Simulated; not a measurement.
# CoO, r2SCAN: a self-consistent calculation at fixed positions

Program: an electronic-structure code (development build), plane waves with its own PAW datasets. The cell is a known structure type with other elements put in, at an estimated volume. It was generated, and needn't be a real material.

## Input

Lengths are in Å, energies in eV and positions fractional. Keys for the starting density, mixing and convergence are left out.

```yaml
crystal:
  lattice:
    - [0.0, 2.24446708, 2.24446708]
    - [2.24446708, 0.0, 2.24446708]
    - [2.24446708, 2.24446708, 0.0]
  atoms:
    - { symbol: Co, position: [0.0, 0.0, 0.0], spin: 3.0 }
    - { symbol: O, position: [0.25, 0.25, 0.25] }
kpoints:
  mp_grid: { grid: [7, 7, 7], shift: [0.0, 0.0, 0.0] }
magnetization:
  spin_polarized: true
scf:
  occupations: { method: gaussian, width: 0.0174 }
hamiltonian:
  pseudopotentials: { kind: paw }
  xc: r2scan
basis:
  ecutwfc: 500
```

## Result

- Free energy: -5699.6228 eV per cell, -2849.8114 eV per atom (its zero depends on the PAW datasets)
- Energy extrapolated to zero smearing: -5699.6228 eV per cell
- Valence electrons: 23
- k-points at the start of the run: 20
- Spin: collinear
- Total spin moment of the cell: about 3.0 μB

Electrons near each atom are the smooth valence density's integral over a sphere (radii in Å: Co 1.39, O 0.95). The spheres may overlap, only waves up to 11 Å⁻¹ are summed, and the values aren't ionic charges. The spin moments are the program's own, from other spheres that don't overlap.

| Atom | Electrons | Spin moment, μB |
|---|---|---|
| Co 1 | 17.00 | 2.43 |
| O 2 | 5.79 | 0.29 |

Long-wave Fourier components of the smooth valence density, as its integral over the cell times exp(-iG·r), in electrons:

| h k l | d, Å | Re | Im |
|---|---|---|---|
| 0 0 1 | 2.592 | 11.5 | -4.09 |
| 0 1 0 | 2.592 | 11.5 | -4.09 |
| 1 0 0 | 2.592 | 11.5 | -4.09 |
| 1 1 1 | 2.592 | 11.5 | 4.09 |
| 0 1 1 | 2.244 | 7.06 | 0.00 |
| 1 0 1 | 2.244 | 7.06 | 0.00 |
| 1 1 0 | 2.244 | 7.06 | 0.00 |
| 1 2 1 | 1.587 | 9.67 | 0.00 |
| 2 1 1 | 1.587 | 9.67 | 0.00 |
| 0 1 -1 | 1.587 | 9.67 | 0.00 |
| 1 0 -1 | 1.587 | 9.67 | 0.00 |
| 1 1 2 | 1.587 | 9.67 | 0.00 |
| 1 -1 0 | 1.587 | 9.67 | 0.00 |
| 0 1 2 | 1.353 | 6.24 | 1.36 |

This state isn't known to be the ground state.
